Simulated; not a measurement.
# Be2K2F8Pb, a composed functional: a self-consistent calculation at fixed positions

Program: an electronic-structure code (development build), plane waves with its own PAW datasets. The cell is strained, with displaced atoms. It was generated, and needn't be a real material.

## Input

Lengths are in Å, energies in eV and positions fractional. Keys for the starting density, mixing and convergence are left out.

```yaml
crystal:
  lattice:
    - [5.419515, -0.004147, -0.001461]
    - [-2.713349, 4.696891, -0.001904]
    - [-2.712784, 1.563199, 6.794761]
  atoms:
    - { symbol: Be, position: [0.411154, 0.602298, 0.225921] }
    - { symbol: Be, position: [0.595612, 0.409406, 0.774279] }
    - { symbol: K, position: [0.191915, 0.823524, 0.609047] }
    - { symbol: K, position: [0.787894, 0.197979, 0.364637] }
    - { symbol: F, position: [0.33721, 0.678507, 0.990248] }
    - { symbol: F, position: [0.676459, 0.318827, 0.000171] }
    - { symbol: Pb, position: [0.011955, 0.002531, 0.998661] }
    - { symbol: F, position: [0.262751, 0.722284, 0.285023] }
    - { symbol: F, position: [0.270104, 0.245624, 0.301889] }
    - { symbol: F, position: [0.744643, 0.720302, 0.302344] }
    - { symbol: F, position: [0.734526, 0.288005, 0.706225] }
    - { symbol: F, position: [0.241626, 0.282721, 0.702519] }
    - { symbol: F, position: [0.72776, 0.753572, 0.684782] }
kpoints:
  mp_grid: { grid: [4, 4, 3], shift: [0.5, 0.0, 0.0] }
magnetization:
  spin_polarized: false
scf:
  occupations: { method: fermi_dirac }
  lower_state_search: "off"
hamiltonian:
  pseudopotentials: { kind: paw }
  xc: { exchange: rpw86, correlation: pbe }
basis:
  ecutwfc: 420
```

## Result

- Free energy: -21829.8972 eV per cell, -1679.2229 eV per atom (its zero depends on the PAW datasets)
- Energy extrapolated to zero smearing: -21829.8972 eV per cell
- Valence electrons: 92
- k-points at the start of the run: 24
- Spin: not polarised

Electrons near each atom are the smooth valence density's integral over a sphere (radii in Å: Be 1.31, K 1.40, F 0.96, Pb 1.40). The spheres may overlap, only waves up to 11 Å⁻¹ are summed, and the values aren't ionic charges.

| Atom | Electrons |
|---|---|
| Be 1 | 5.56 |
| Be 2 | 5.58 |
| K 3 | 7.88 |
| K 4 | 7.88 |
| F 5 | 6.73 |
| F 6 | 6.76 |
| Pb 7 | 11.65 |
| F 8 | 6.78 |
| F 9 | 6.74 |
| F 10 | 6.77 |
| F 11 | 6.77 |
| F 12 | 6.74 |
| F 13 | 6.75 |

Long-wave Fourier components of the smooth valence density, as its integral over the cell times exp(-iG·r), in electrons:

| h k l | d, Å | Re | Im |
|---|---|---|---|
| 0 0 1 | 6.795 | 2.30 | -0.61 |
| 1 -1 -1 | 4.577 | -2.01 | -0.01 |
| 0 1 0 | 4.576 | 3.35 | -0.38 |
| 1 0 0 | 4.570 | 3.48 | -0.19 |
| 1 -1 0 | 4.266 | 5.82 | -1.27 |
| 1 0 -1 | 4.263 | 5.28 | -1.51 |
| 0 1 1 | 4.262 | 6.07 | -1.39 |
| 0 1 -1 | 3.455 | -3.07 | -0.54 |
| 1 -1 -2 | 3.454 | -0.74 | -0.46 |
| 1 0 1 | 3.450 | -3.09 | -0.33 |
| 0 0 2 | 3.397 | -9.26 | -0.11 |
| 1 -1 1 | 3.079 | 6.42 | 1.88 |
| 1 0 -2 | 3.079 | 8.19 | 0.05 |
| 0 1 2 | 3.077 | 12.2 | 1.30 |

This state isn't known to be the ground state.
